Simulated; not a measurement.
# B4Au2, a composed functional: a self-consistent calculation at fixed positions

Program: an electronic-structure code (development build), plane waves with its own PAW datasets. The cell is disordered. It was generated, and needn't be a real material.

## Input

Lengths are in Å, energies in eV and positions fractional. Keys for the starting density, mixing and convergence are left out.

```yaml
crystal:
  lattice:
    - [3.898357, 1.173718, -0.699304]
    - [-0.359504, 4.317925, -0.2637]
    - [-0.176006, 0.845766, 3.912476]
  atoms:
    - { symbol: B, position: [0.995085, 0.291026, 0.500799] }
    - { symbol: B, position: [0.531869, 0.528975, 0.146571] }
    - { symbol: B, position: [0.116393, 0.022392, 0.970586] }
    - { symbol: B, position: [0.985357, 0.551732, 0.040627] }
    - { symbol: Au, position: [0.662723, 0.990702, 0.243027] }
    - { symbol: Au, position: [0.274501, 0.692449, 0.584438] }
kpoints:
  mp_grid: { grid: [5, 4, 5], shift: [0.5, 0.5, 0.5] }
magnetization:
  spin_polarized: false
scf:
  occupations: { method: fermi_dirac, width: 0.0611 }
  lower_state_search: "off"
hamiltonian:
  pseudopotentials: { kind: paw }
  xc: { exchange: { rpbe: 0.79, rpw86: 0.21 }, correlation: lyp }
basis:
  ecutwfc: 420
```

## Result

- Free energy: -26945.8820 eV per cell, -4490.9803 eV per atom (its zero depends on the PAW datasets)
- Energy extrapolated to zero smearing: -26945.8716 eV per cell
- Valence electrons: 50
- k-points at the start of the run: 50
- Spin: not polarised

Electrons near each atom are the smooth valence density's integral over a sphere (radii in Å: B 1.15, Au 1.40). The spheres may overlap, only waves up to 11 Å⁻¹ are summed, and the values aren't ionic charges.

| Atom | Electrons |
|---|---|
| B 1 | 2.64 |
| B 2 | 2.88 |
| B 3 | 2.68 |
| B 4 | 2.66 |
| Au 5 | 18.24 |
| Au 6 | 18.20 |

Long-wave Fourier components of the smooth valence density, as its integral over the cell times exp(-iG·r), in electrons:

| h k l | d, Å | Re | Im |
|---|---|---|---|
| 0 1 0 | 4.160 | 7.01 | 13.2 |
| 1 0 0 | 3.964 | -6.33 | -2.50 |
| 0 0 1 | 3.889 | -8.59 | -8.45 |
| 1 1 0 | 3.298 | 5.70 | 10.1 |
| 0 1 1 | 3.161 | -0.86 | -20.6 |
| 1 0 -1 | 3.078 | -15.1 | 3.77 |
| 0 1 -1 | 2.602 | 7.20 | 3.70 |
| 1 -1 0 | 2.574 | -12.7 | 13.8 |
| 1 0 1 | 2.549 | 14.9 | 13.5 |
| 1 1 -1 | 2.518 | -15.0 | -11.3 |
| 1 1 1 | 2.512 | -1.14 | 8.83 |
| 1 -1 -1 | 2.432 | 1.72 | -5.23 |
| 0 2 0 | 2.080 | 2.80 | -4.48 |
| 1 2 0 | 2.059 | -8.72 | 11.9 |

This state isn't known to be the ground state.
